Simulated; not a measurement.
# SrPdSn3, PBE: a self-consistent calculation at fixed positions

Program: an electronic-structure code (development build), plane waves with its own PAW datasets. The cell matches entry 1523463 of the Crystallography Open Database, at 1.022 times its volume per atom.

## Input

Lengths are in Å, energies in eV and positions fractional. Keys for the starting density, mixing and convergence are left out.

```yaml
crystal:
  lattice:
    - [0.0, 4.825391, 0.0]
    - [4.825391, 0.0, 0.0]
    - [2.412696, 2.412696, -5.656487]
  atoms:
    - { symbol: Sr, position: [0.0, 0.0, 0.0] }
    - { symbol: Pd, position: [0.642, 0.642, 0.716] }
    - { symbol: Sn, position: [0.745, 0.245, 0.51] }
    - { symbol: Sn, position: [0.245, 0.745, 0.51] }
    - { symbol: Sn, position: [0.409, 0.409, 0.182] }
kpoints:
  mp_grid: { grid: [4, 4, 3], shift: [0.0, 0.0, 0.5] }
magnetization:
  spin_polarized: false
scf:
  occupations: { method: fermi_dirac }
  lower_state_search: "off"
hamiltonian:
  pseudopotentials: { kind: paw }
  xc: pbe
basis:
  ecutwfc: 420
```

## Result

- Free energy: -28592.6842 eV per cell, -5718.5368 eV per atom (its zero depends on the PAW datasets)
- Energy extrapolated to zero smearing: -28592.6663 eV per cell
- Valence electrons: 70
- k-points at the start of the run: 17
- Spin: not polarised

Electrons near each atom are the smooth valence density's integral over a sphere (radii in Å: Sr 1.40, Pd 1.40, Sn 1.40). The spheres may overlap, only waves up to 11 Å⁻¹ are summed, and the values aren't ionic charges.

| Atom | Electrons |
|---|---|
| Sr 1 | 7.99 |
| Pd 2 | 17.41 |
| Sn 3 | 12.27 |
| Sn 4 | 12.27 |
| Sn 5 | 12.31 |

Long-wave Fourier components of the smooth valence density, as its integral over the cell times exp(-iG·r), in electrons:

| h k l | d, Å | Re | Im |
|---|---|---|---|
| 0 0 1 | 5.657 | -14.3 | 6.27 |
| 0 1 0 | 4.439 | -11.6 | 5.67 |
| 1 0 0 | 4.439 | -11.6 | 5.67 |
| 1 0 1 | 4.439 | -11.6 | -5.66 |
| 0 1 1 | 4.439 | -11.6 | -5.66 |
| 1 -1 0 | 3.412 | 8.98 | 0.00 |
| 1 1 1 | 3.412 | 8.98 | 0.00 |
| 0 1 -1 | 2.971 | 16.0 | -2.82 |
| 0 1 2 | 2.971 | 16.0 | 2.83 |
| 1 0 2 | 2.971 | 16.0 | 2.83 |
| 1 0 -1 | 2.971 | 16.0 | -2.82 |
| 1 1 0 | 2.922 | 21.2 | -2.91 |
| 1 1 2 | 2.922 | 21.1 | 2.90 |
| 1 -1 1 | 2.922 | 21.1 | 2.91 |

This state isn't known to be the ground state.
